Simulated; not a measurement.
# Os3Si2Zr3, r2SCAN: a self-consistent calculation at fixed positions

Program: an electronic-structure code (development build), plane waves with its own PAW datasets. The cell is a crystal's, with a point defect. It was generated, and needn't be a real material.

## Input

Lengths are in Å, energies in eV and positions fractional. Keys for the starting density, mixing and convergence are left out.

```yaml
crystal:
  lattice:
    - [3.256765, 5.640139, 0.001882]
    - [-3.25546, 5.639386, 0.001791]
    - [5.6e-05, 0.001325, 4.069277]
  atoms:
    - { symbol: Os, position: [0.985655, 0.013914, 0.502268] }
    - { symbol: Os, position: [0.253148, 0.75895, 0.986975] }
    - { symbol: Os, position: [0.996399, 0.233068, 0.996679] }
    - { symbol: Si, position: [0.315682, 0.326999, 0.001538] }
    - { symbol: Si, position: [0.662203, 0.680555, 0.003297] }
    - { symbol: Zr, position: [0.585815, 0.431881, 0.500017] }
    - { symbol: Zr, position: [0.420571, 0.987848, 0.506209] }
    - { symbol: Zr, position: [0.016029, 0.574499, 0.505038] }
kpoints:
  mp_grid: { grid: [3, 3, 5], shift: [0.0, 0.0, 0.0] }
magnetization:
  spin_polarized: false
scf:
  occupations: { method: fermi_dirac }
  lower_state_search: "off"
hamiltonian:
  pseudopotentials: { kind: paw }
  xc: r2scan
basis:
  ecutwfc: 500
```

## Result

- Free energy: -48059.0673 eV per cell, -6007.3834 eV per atom (its zero depends on the PAW datasets)
- Energy extrapolated to zero smearing: -48058.9812 eV per cell
- Valence electrons: 92
- k-points at the start of the run: 23
- Spin: not polarised

Electrons near each atom are the smooth valence density's integral over a sphere (radii in Å: Os 1.40, Si 1.40, Zr 1.40). The spheres may overlap, only waves up to 11 Å⁻¹ are summed, and the values aren't ionic charges.

| Atom | Electrons |
|---|---|
| Os 1 | 15.10 |
| Os 2 | 15.00 |
| Os 3 | 15.08 |
| Si 4 | 3.65 |
| Si 5 | 3.69 |
| Zr 6 | 10.06 |
| Zr 7 | 10.05 |
| Zr 8 | 10.04 |

Long-wave Fourier components of the smooth valence density, as its integral over the cell times exp(-iG·r), in electrons:

| h k l | d, Å | Re | Im |
|---|---|---|---|
| 1 0 0 | 5.640 | 17.0 | -12.8 |
| 1 1 0 | 5.640 | 18.8 | -15.6 |
| 0 1 0 | 5.639 | 5.44 | 0.04 |
| 0 0 1 | 4.069 | -7.95 | 1.88 |
| 1 1 1 | 3.301 | 4.29 | -9.27 |
| 1 0 1 | 3.301 | 4.26 | -9.86 |
| 0 1 1 | 3.300 | -4.95 | 0.47 |
| 1 0 -1 | 3.300 | 2.35 | -10.5 |
| 0 1 -1 | 3.299 | -3.55 | -0.12 |
| 1 1 -1 | 3.299 | 3.74 | -10.5 |
| 2 1 0 | 3.256 | 5.82 | -4.66 |
| 1 -1 0 | 3.256 | -4.92 | 1.34 |
| 1 2 0 | 3.256 | -3.84 | -4.64 |
| 2 0 0 | 2.820 | 18.0 | 0.79 |

This state isn't known to be the ground state.
